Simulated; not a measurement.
# Au5Ba, r2SCAN: a self-consistent calculation at fixed positions

Program: an electronic-structure code (development build), plane waves with its own PAW datasets. The cell is a slab in vacuum. It was generated, and needn't be a real material.

## Input

Lengths are in Å, energies in eV and positions fractional. Keys for the starting density, mixing and convergence are left out.

```yaml
crystal:
  lattice:
    - [4.476059, 0.0, 0.0]
    - [-0.000926, -5.626731, 0.0]
    - [0.0, 0.0, 20.42697285]
  atoms:
    - { symbol: Au, position: [0.046218, 0.575191, 0.50472885] }
    - { symbol: Au, position: [0.061156, 0.080917, 0.58388352] }
    - { symbol: Ba, position: [0.02147, 0.072096, 0.41641354] }
    - { symbol: Au, position: [0.544078, 0.819312, 0.54299758] }
    - { symbol: Au, position: [0.535607, 0.329668, 0.54268925] }
    - { symbol: Au, position: [0.510687, 0.585646, 0.41611648] }
kpoints:
  mp_grid: { grid: [4, 3, 1], shift: [0.0, 0.5, 0.0] }
magnetization:
  spin_polarized: false
scf:
  occupations: { method: gaussian, width: 0.0546 }
  lower_state_search: "off"
hamiltonian:
  pseudopotentials: { kind: paw }
  xc: r2scan
efield:
  axis: 3
  dipole_correction: true
basis:
  ecutwfc: 500
```

## Result

- Free energy: -71782.2963 eV per cell, -11963.7160 eV per atom (its zero depends on the PAW datasets)
- Energy extrapolated to zero smearing: -71782.2960 eV per cell
- Valence electrons: 105
- k-points at the start of the run: 7
- Spin: not polarised

Electrons near each atom are the smooth valence density's integral over a sphere (radii in Å: Au 1.40, Ba 1.40). The spheres may overlap, only waves up to 11 Å⁻¹ are summed, and the values aren't ionic charges.

| Atom | Electrons |
|---|---|
| Au 1 | 17.92 |
| Au 2 | 17.79 |
| Ba 3 | 7.30 |
| Au 4 | 17.87 |
| Au 5 | 17.89 |
| Au 6 | 17.81 |

Long-wave Fourier components of the smooth valence density, as its integral over the cell times exp(-iG·r), in electrons:

| h k l | d, Å | Re | Im |
|---|---|---|---|
| 0 0 1 | 20.427 | -95.9 | 5.74 |
| 0 0 2 | 10.213 | 71.7 | -12.0 |
| 0 0 3 | 6.809 | -40.5 | 18.6 |
| 0 1 0 | 5.627 | -9.35 | 5.50 |
| 0 1 1 | 5.425 | 16.4 | 4.91 |
| 0 1 -1 | 5.425 | 3.60 | -16.4 |
| 0 0 4 | 5.107 | 11.4 | -24.3 |
| 0 1 2 | 4.928 | -22.4 | -11.5 |
| 0 1 -2 | 4.928 | -1.01 | 24.0 |
| 1 0 0 | 4.476 | -10.3 | -2.27 |
| 1 0 1 | 4.372 | 10.8 | 6.30 |
| 1 0 -1 | 4.372 | 8.63 | -2.74 |
| 0 1 3 | 4.337 | 25.2 | 12.3 |
| 0 1 -3 | 4.337 | 2.07 | -26.0 |

This state isn't known to be the ground state.
